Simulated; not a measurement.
# Ba3Dy4O9, PBE: a self-consistent calculation at fixed positions

Program: an electronic-structure code (development build), plane waves with its own PAW datasets. The cell is strained, with displaced atoms. It was generated, and needn't be a real material.

## Input

Lengths are in Å, energies in eV and positions fractional. Keys for the starting density, mixing and convergence are left out.

```yaml
crystal:
  lattice:
    - [5.936853, -0.023571, 0.006232]
    - [-2.988839, 5.194605, -0.020228]
    - [-2.966661, 1.712223, 8.225704]
  atoms:
    - { symbol: Ba, position: [0.996734, 0.00183, 0.997487] }
    - { symbol: Ba, position: [0.169046, 0.843399, 0.486503] }
    - { symbol: Ba, position: [0.580142, 0.424325, 0.716664] }
    - { symbol: Dy, position: [0.421424, 0.57685, 0.269969] }
    - { symbol: Dy, position: [0.869551, 0.139151, 0.584738] }
    - { symbol: Dy, position: [0.742045, 0.268439, 0.208914] }
    - { symbol: Dy, position: [0.29508, 0.702411, 0.891883] }
    - { symbol: O, position: [0.157391, 0.426088, 0.736713] }
    - { symbol: O, position: [0.579241, 0.99911, 0.73982] }
    - { symbol: O, position: [0.995086, 0.8338, 0.737147] }
    - { symbol: O, position: [0.120994, 0.266943, 0.411353] }
    - { symbol: O, position: [0.730324, 0.438102, 0.408282] }
    - { symbol: O, position: [0.564547, 0.892943, 0.406139] }
    - { symbol: O, position: [0.044009, 0.407333, 0.084608] }
    - { symbol: O, position: [0.593374, 0.555843, 0.085034] }
    - { symbol: O, position: [0.449586, 0.950941, 0.090089] }
kpoints:
  mp_grid: { grid: [4, 4, 3], shift: [0.5, 0.0, 0.0] }
magnetization:
  spin_polarized: false
scf:
  occupations: { method: fermi_dirac }
  lower_state_search: "off"
hamiltonian:
  pseudopotentials: { kind: paw }
  xc: pbe
basis:
  ecutwfc: 420
```

## Result

- Free energy: -65385.9330 eV per cell, -4086.6208 eV per atom (its zero depends on the PAW datasets)
- Energy extrapolated to zero smearing: -65384.5449 eV per cell
- Valence electrons: 164
- k-points at the start of the run: 24
- Spin: not polarised

Electrons near each atom are the smooth valence density's integral over a sphere (radii in Å: Ba 1.40, Dy 1.40, O 0.95). The spheres may overlap, only waves up to 11 Å⁻¹ are summed, and the values aren't ionic charges.

| Atom | Electrons |
|---|---|
| Ba 1 | 7.43 |
| Ba 2 | 7.50 |
| Ba 3 | 7.47 |
| Dy 4 | 18.22 |
| Dy 5 | 18.32 |
| Dy 6 | 18.31 |
| Dy 7 | 18.24 |
| O 8 | 5.71 |
| O 9 | 5.71 |
| O 10 | 5.72 |
| O 11 | 5.71 |
| O 12 | 5.68 |
| O 13 | 5.69 |
| O 14 | 5.72 |
| O 15 | 5.70 |
| O 16 | 5.70 |

Long-wave Fourier components of the smooth valence density, as the integral over the cell of the density times exp(-iG·r), in electrons:

| h k l | d, Å | Re | Im |
|---|---|---|---|
| 0 0 1 | 8.234 | -1.97 | -8.61 |
| 0 1 0 | 5.079 | -9.04 | -4.52 |
| 1 -1 -1 | 5.054 | -9.87 | -4.17 |
| 1 0 0 | 5.025 | -7.35 | 4.36 |
| 1 -1 0 | 4.777 | -22.6 | 35.4 |
| 0 1 1 | 4.768 | -22.8 | 35.7 |
| 1 0 -1 | 4.743 | -22.1 | -34.7 |
| 0 0 2 | 4.117 | -13.2 | -5.28 |
| 0 1 -1 | 3.983 | 1.88 | -2.13 |
| 1 -1 -2 | 3.954 | 3.19 | -2.02 |
| 1 0 1 | 3.945 | 2.08 | 3.98 |
| 1 -1 1 | 3.581 | -7.50 | -3.97 |
| 0 1 2 | 3.564 | -6.65 | -4.61 |
| 1 0 -2 | 3.563 | -7.09 | 4.70 |

This state isn't known to be the ground state. Spin polarisation was switched off, and a magnetic state may lie much lower.
